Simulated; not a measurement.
# TiRb2Cl6, a composed functional: a self-consistent calculation at fixed positions

Program: an electronic-structure code (development build), plane waves with its own PAW datasets. The cell is strained, with displaced atoms. It was generated, and needn't be a real material.

## Input

Lengths are in Å, energies in eV and positions fractional. Keys for the starting density, mixing and convergence are left out.

```yaml
crystal:
  lattice:
    - [0.062934, 4.989157, 4.988009]
    - [4.991696, 0.005165, 5.045778]
    - [4.98879, 5.044019, 0.008071]
  atoms:
    - { symbol: Ti, position: [0.006965, 0.008133, 0.990841] }
    - { symbol: Rb, position: [0.231188, 0.261653, 0.248076] }
    - { symbol: Rb, position: [0.782026, 0.753945, 0.755391] }
    - { symbol: Cl, position: [0.755496, 0.233641, 0.223312] }
    - { symbol: Cl, position: [0.23535, 0.7424, 0.247178] }
    - { symbol: Cl, position: [0.241267, 0.770765, 0.756536] }
    - { symbol: Cl, position: [0.766292, 0.239442, 0.748628] }
    - { symbol: Cl, position: [0.249186, 0.223682, 0.76182] }
    - { symbol: Cl, position: [0.78306, 0.742076, 0.237233] }
kpoints:
  mp_grid: { grid: [3, 3, 3], shift: [0.0, 0.5, 0.5] }
magnetization:
  spin_polarized: false
scf:
  occupations: { method: fermi_dirac }
  lower_state_search: "off"
hamiltonian:
  pseudopotentials: { kind: paw }
  xc: { exchange: pbe, correlation: pbe }
basis:
  ecutwfc: 420
```

## Result

- Free energy: -15527.5438 eV per cell, -1725.2826 eV per atom (its zero depends on the PAW datasets)
- Energy extrapolated to zero smearing: -15527.5438 eV per cell
- Valence electrons: 72
- k-points at the start of the run: 14
- Spin: not polarised

Electrons near each atom are the smooth valence density's integral over a sphere (radii in Å: Ti 1.40, Rb 1.40, Cl 1.28). The spheres may overlap, only waves up to 11 Å⁻¹ are summed, and the values aren't ionic charges.

| Atom | Electrons |
|---|---|
| Ti 1 | 11.01 |
| Rb 2 | 7.44 |
| Rb 3 | 7.44 |
| Cl 4 | 6.24 |
| Cl 5 | 6.21 |
| Cl 6 | 6.23 |
| Cl 7 | 6.21 |
| Cl 8 | 6.24 |
| Cl 9 | 6.21 |

Long-wave Fourier components of the smooth valence density, as its integral over the cell times exp(-iG·r), in electrons:

| h k l | d, Å | Re | Im |
|---|---|---|---|
| 1 1 1 | 5.797 | 12.0 | 0.14 |
| 0 1 0 | 5.789 | 11.8 | -0.32 |
| 0 0 1 | 5.784 | 12.5 | 0.61 |
| 1 0 0 | 5.700 | 15.1 | -0.63 |
| 1 0 1 | 5.013 | 7.75 | 0.44 |
| 1 1 0 | 5.012 | 7.81 | 0.71 |
| 0 1 1 | 4.958 | 7.86 | 2.30 |
| 0 1 -1 | 3.563 | 9.41 | -3.22 |
| 1 2 1 | 3.549 | 9.61 | -2.55 |
| 1 1 2 | 3.547 | 9.63 | -2.53 |
| 2 1 1 | 3.527 | 9.00 | -1.15 |
| 1 -1 0 | 3.504 | 9.14 | -1.29 |
| 1 0 -1 | 3.502 | 9.46 | 0.05 |
| 1 2 0 | 3.036 | 5.36 | -1.23 |

This state isn't known to be the ground state.
